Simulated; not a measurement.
# BaSiHSn, r2SCANh: a self-consistent calculation at fixed positions

Program: an electronic-structure code (development build), plane waves with its own PAW datasets. The cell is a known structure type with other elements put in, then strained and with its atoms displaced. It was generated, and needn't be a real material.

## Input

Lengths are in Å, energies in eV and positions fractional. Keys for the starting density, mixing and convergence are left out.

```yaml
crystal:
  lattice:
    - [4.496103, -0.005355, -0.010635]
    - [-2.252689, 3.857697, -0.029753]
    - [-0.012359, -0.047061, 5.231433]
  atoms:
    - { symbol: Ba, position: [0.010264, 0.005081, 0.00258] }
    - { symbol: Si, position: [0.685734, 0.334011, 0.563702] }
    - { symbol: H, position: [0.685279, 0.346038, 0.870639] }
    - { symbol: Sn, position: [0.339286, 0.664504, 0.452945] }
kpoints:
  mp_grid: { grid: [3, 3, 2], shift: [0, 0, 0] }
magnetization:
  spin_polarized: false
scf:
  occupations: { method: fermi_dirac }
hamiltonian:
  pseudopotentials: { kind: paw }
  xc: r2scanh
basis:
  ecutwfc: 500
```

## Result

The hybrid ran on the mesh above. Its free energy and density were then corrected to a 5×5×4 mesh, by adding the change that an r2SCAN run showed between the two meshes.

- Free energy: -12659.2973 eV per cell, -3164.8243 eV per atom (its zero depends on the PAW datasets)
- Valence electrons: 29
- k-points at the start of the run: 10
- Spin: not polarised

Electrons near each atom are the smooth valence density's integral over a sphere (radii in Å: Ba 1.40, Si 1.40, H 0.66, Sn 1.40). The spheres may overlap, only waves up to 11 Å⁻¹ are summed, and the values aren't ionic charges.

| Atom | Electrons |
|---|---|
| Ba 1 | 7.38 |
| Si 2 | 3.40 |
| H 3 | 0.71 |
| Sn 4 | 12.41 |

Long-wave Fourier components of the smooth valence density, as its integral over the cell times exp(-iG·r), in electrons:

| h k l | d, Å | Re | Im |
|---|---|---|---|
| 0 0 1 | 5.231 | -6.14 | -1.79 |
| 1 -1 0 | 3.888 | -1.08 | 6.53 |
| 1 0 0 | 3.880 | -1.36 | -6.29 |
| 0 1 0 | 3.854 | -1.53 | 6.11 |
| 1 0 -1 | 3.136 | 11.2 | 5.14 |
| 0 1 -1 | 3.130 | 5.10 | -7.24 |
| 1 -1 1 | 3.128 | 10.7 | -6.30 |
| 1 -1 -1 | 3.113 | 4.63 | -7.37 |
| 1 0 1 | 3.097 | 5.06 | 6.92 |
| 0 1 1 | 3.077 | 10.8 | -5.73 |
| 0 0 2 | 2.615 | 8.78 | 4.03 |
| 2 -1 0 | 2.248 | 8.45 | -0.84 |
| 1 -2 0 | 2.233 | 8.32 | -0.39 |
| 1 1 0 | 2.229 | 8.27 | -0.43 |

This state isn't known to be the ground state.
